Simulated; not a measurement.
# Au3Y3In3, a composed functional: a self-consistent calculation at fixed positions

Program: an electronic-structure code (development build), plane waves with its own PAW datasets. The cell is strained, with displaced atoms. It was generated, and needn't be a real material.

## Input

Lengths are in Å, energies in eV and positions fractional. Keys for the starting density, mixing and convergence are left out.

```yaml
crystal:
  lattice:
    - [3.828013, 6.601412, -0.078169]
    - [-3.981702, 6.690144, -0.034449]
    - [-0.02221, -0.03303, 3.927864]
  atoms:
    - { symbol: Au, position: [0.333454, 0.327397, 0.032019] }
    - { symbol: Au, position: [0.643271, 0.679185, 0.055451] }
    - { symbol: "Y", position: [0.639802, 0.333648, 0.48381] }
    - { symbol: "Y", position: [0.399449, 0.997868, 0.522867] }
    - { symbol: "Y", position: [0.042698, 0.541208, 0.460198] }
    - { symbol: Au, position: [0.011441, 0.991564, 0.553301] }
    - { symbol: In, position: [0.221947, 0.808321, 0.995355] }
    - { symbol: In, position: [0.761735, 0.032967, 0.958998] }
    - { symbol: In, position: [0.007145, 0.221443, 0.001539] }
kpoints:
  mp_grid: { grid: [3, 3, 5], shift: [0.5, 0.5, 0.5] }
magnetization:
  spin_polarized: false
scf:
  occupations: { method: fermi_dirac }
  lower_state_search: "off"
hamiltonian:
  pseudopotentials: { kind: paw }
  xc: { exchange: { b88: 0.77, rpw86: 0.23 }, correlation: lda }
basis:
  ecutwfc: 420
```

## Result

- Free energy: -68651.8280 eV per cell, -7627.9809 eV per atom (its zero depends on the PAW datasets)
- Energy extrapolated to zero smearing: -68651.7459 eV per cell
- Valence electrons: 129
- k-points at the start of the run: 23
- Spin: not polarised

Electrons near each atom are the smooth valence density's integral over a sphere (radii in Å: Au 1.40, Y 1.40, In 1.40). The spheres may overlap, only waves up to 11 Å⁻¹ are summed, and the values aren't ionic charges.

| Atom | Electrons |
|---|---|
| Au 1 | 18.06 |
| Au 2 | 17.89 |
| Y 3 | 9.01 |
| Y 4 | 8.93 |
| Y 5 | 8.89 |
| Au 6 | 18.55 |
| In 7 | 11.92 |
| In 8 | 11.89 |
| In 9 | 11.85 |

Long-wave Fourier components of the smooth valence density, as its integral over the cell times exp(-iG·r), in electrons:

| h k l | d, Å | Re | Im |
|---|---|---|---|
| 0 1 0 | 6.801 | 14.8 | -7.23 |
| 1 0 0 | 6.665 | 7.66 | -3.77 |
| 1 1 0 | 6.644 | 10.2 | -3.09 |
| 0 0 1 | 3.927 | 21.3 | -1.99 |
| 1 -1 0 | 3.904 | 20.2 | 4.08 |
| 1 2 0 | 3.891 | 40.0 | -0.82 |
| 2 1 0 | 3.815 | 26.0 | 2.71 |
| 1 0 -1 | 3.411 | -13.0 | -7.38 |
| 1 1 -1 | 3.406 | -6.47 | -10.9 |
| 0 1 1 | 3.403 | -6.97 | 12.9 |
| 0 2 0 | 3.400 | -0.97 | 3.77 |
| 0 1 -1 | 3.399 | -9.84 | -11.5 |
| 1 0 1 | 3.357 | -12.4 | 6.04 |
| 1 1 1 | 3.356 | -11.3 | 5.96 |

This state isn't known to be the ground state.
